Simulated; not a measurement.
# Ca2Mg4As4Mo, a composed functional: a self-consistent calculation at fixed positions

Program: an electronic-structure code (development build), plane waves with its own PAW datasets. The cell is a crystal's, with a point defect. It was generated, and needn't be a real material.

## Input

Lengths are in Å, energies in eV and positions fractional. Keys for the starting density, mixing and convergence are left out.

```yaml
crystal:
  lattice:
    - [6.811643, 3.989916, -0.004433]
    - [-2.282323, 4.010311, -0.030523]
    - [2.286091, 3.954585, 7.499816]
  atoms:
    - { symbol: Ca, position: [0.994007, 0.994994, 0.004209] }
    - { symbol: Ca, position: [0.486206, 0.489189, 0.999037] }
    - { symbol: Mg, position: [0.346804, 0.690492, 0.632776] }
    - { symbol: Mg, position: [0.854223, 0.190463, 0.637766] }
    - { symbol: Mg, position: [0.144079, 0.816913, 0.360775] }
    - { symbol: Mg, position: [0.652831, 0.31317, 0.36392] }
    - { symbol: As, position: [0.042618, 0.360084, 0.254409] }
    - { symbol: As, position: [0.540109, 0.88343, 0.250339] }
    - { symbol: As, position: [0.457468, 0.109459, 0.748899] }
    - { symbol: As, position: [0.943513, 0.621925, 0.757583] }
    - { symbol: Mo, position: [0.265936, 0.331969, 0.466835] }
kpoints:
  mp_grid: { grid: [3, 4, 3], shift: [0.0, 0.0, 0.5] }
magnetization:
  spin_polarized: false
scf:
  occupations: { method: fermi_dirac, width: 0.0165 }
  lower_state_search: "off"
hamiltonian:
  pseudopotentials: { kind: paw }
  xc: { exchange: r2scan, correlation: pbesol }
basis:
  ecutwfc: 500
```

## Result

- Free energy: -35825.8804 eV per cell, -3256.8982 eV per atom (its zero depends on the PAW datasets)
- Energy extrapolated to zero smearing: -35825.8804 eV per cell
- Valence electrons: 134
- k-points at the start of the run: 19
- Spin: not polarised

Electrons near each atom are the smooth valence density's integral over a sphere (radii in Å: Ca 1.40, Mg 1.40, As 1.40, Mo 1.40). The spheres may overlap, only waves up to 11 Å⁻¹ are summed, and the values aren't ionic charges.

| Atom | Electrons |
|---|---|
| Ca 1 | 8.29 |
| Ca 2 | 8.31 |
| Mg 3 | 8.90 |
| Mg 4 | 8.85 |
| Mg 5 | 9.02 |
| Mg 6 | 8.86 |
| As 7 | 14.14 |
| As 8 | 14.09 |
| As 9 | 14.09 |
| As 10 | 14.07 |
| Mo 11 | 12.57 |

Long-wave Fourier components of the smooth valence density, as its integral over the cell times exp(-iG·r), in electrons:

| h k l | d, Å | Re | Im |
|---|---|---|---|
| 0 0 1 | 7.517 | -18.9 | -3.00 |
| 1 0 0 | 6.992 | -0.95 | -11.9 |
| 1 0 1 | 6.986 | -2.44 | 11.7 |
| 0 1 0 | 4.427 | -3.11 | -10.0 |
| 0 1 1 | 4.394 | 1.18 | 9.40 |
| 1 0 -1 | 4.233 | 4.31 | 10.3 |
| 1 0 2 | 4.229 | 2.26 | -9.63 |
| 1 1 1 | 4.005 | -13.8 | -3.60 |
| 1 -1 0 | 3.962 | -17.3 | 4.23 |
| 2 0 1 | 3.947 | -18.8 | 0.48 |
| 0 0 2 | 3.758 | -28.8 | 5.22 |
| 1 1 0 | 3.552 | -5.33 | 3.87 |
| 1 -1 1 | 3.521 | 34.7 | -6.84 |
| 1 1 2 | 3.517 | 31.7 | 4.21 |

This state isn't known to be the ground state.
